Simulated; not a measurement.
# Ho2Cl2O4H4, a composed functional: a self-consistent calculation at fixed positions

Program: an electronic-structure code (development build), plane waves with its own PAW datasets. The cell matches entry 4315695 of the Crystallography Open Database, at 0.971 times its volume per atom.

## Input

Lengths are in Å, energies in eV and positions fractional. Keys for the starting density, mixing and convergence are left out.

```yaml
crystal:
  lattice:
    - [6.152462, 0.0, 0.0]
    - [0.0, 3.586873, 0.0]
    - [-1.920934, 0.0, 6.263156]
  atoms:
    - { symbol: Ho, position: [0.28667, 0.25, 0.11399] }
    - { symbol: Ho, position: [0.71333, 0.75, 0.88601] }
    - { symbol: Cl, position: [0.233, 0.75, 0.4283] }
    - { symbol: Cl, position: [0.767, 0.25, 0.5717] }
    - { symbol: O, position: [0.1046, 0.75, 0.9101] }
    - { symbol: O, position: [0.8954, 0.25, 0.0899] }
    - { symbol: H, position: [0.1276, 0.75, 0.7698] }
    - { symbol: H, position: [0.8724, 0.25, 0.2302] }
    - { symbol: O, position: [0.5498, 0.75, 0.163] }
    - { symbol: O, position: [0.4502, 0.25, 0.837] }
    - { symbol: H, position: [0.6611, 0.75, 0.303] }
    - { symbol: H, position: [0.3389, 0.25, 0.697] }
kpoints:
  mp_grid: { grid: [3, 5, 3], shift: [0.0, 0.5, 0.5] }
magnetization:
  spin_polarized: false
scf:
  occupations: { method: methfessel_paxton, width: 0.1685 }
  lower_state_search: "off"
hamiltonian:
  pseudopotentials: { kind: paw }
  xc: { exchange: { b88: 0.39, slater: 0.61 }, correlation: pbe }
total_charge: -2
basis:
  ecutwfc: 420
```

## Result

- Free energy: -26670.4686 eV per cell, -2222.5390 eV per atom (its zero depends on the PAW datasets)
- Energy extrapolated to zero smearing: -26670.3983 eV per cell
- Valence electrons: 86
- k-points at the start of the run: 15
- Spin: not polarised

Electrons near each atom are the smooth valence density's integral over a sphere (radii in Å: Ho 1.40, Cl 1.28, O 0.95, H 0.66). The spheres may overlap, only waves up to 11 Å⁻¹ are summed, and the values aren't ionic charges.

| Atom | Electrons |
|---|---|
| Ho 1 | 19.36 |
| Ho 2 | 19.36 |
| Cl 3 | 6.31 |
| Cl 4 | 6.31 |
| O 5 | 5.90 |
| O 6 | 5.90 |
| H 7 | 1.06 |
| H 8 | 1.06 |
| O 9 | 5.89 |
| O 10 | 5.89 |
| H 11 | 1.06 |
| H 12 | 1.06 |

Long-wave Fourier components of the smooth valence density, as its integral over the cell times exp(-iG·r), in electrons:

| h k l | d, Å | Re | Im |
|---|---|---|---|
| 0 0 1 | 6.263 | 32.5 | 0.00 |
| 1 0 0 | 5.882 | -8.67 | 0.00 |
| 1 0 -1 | 5.098 | 13.8 | 0.00 |
| 1 0 1 | 3.771 | -20.3 | 0.00 |
| 1 0 -2 | 3.178 | 20.7 | 0.00 |
| 0 0 2 | 3.132 | 6.29 | 0.00 |
| 0 1 1 | 3.113 | -12.3 | 0.00 |
| 0 1 -1 | 3.113 | 12.3 | 0.00 |
| 1 1 0 | 3.062 | -17.2 | 0.00 |
| 1 -1 0 | 3.062 | 17.2 | 0.00 |
| 2 0 -1 | 3.025 | -14.2 | 0.00 |
| 2 0 0 | 2.941 | -21.9 | 0.00 |
| 1 1 -1 | 2.933 | -14.5 | 0.00 |
| 1 -1 -1 | 2.933 | 14.5 | 0.00 |

This state isn't known to be the ground state.
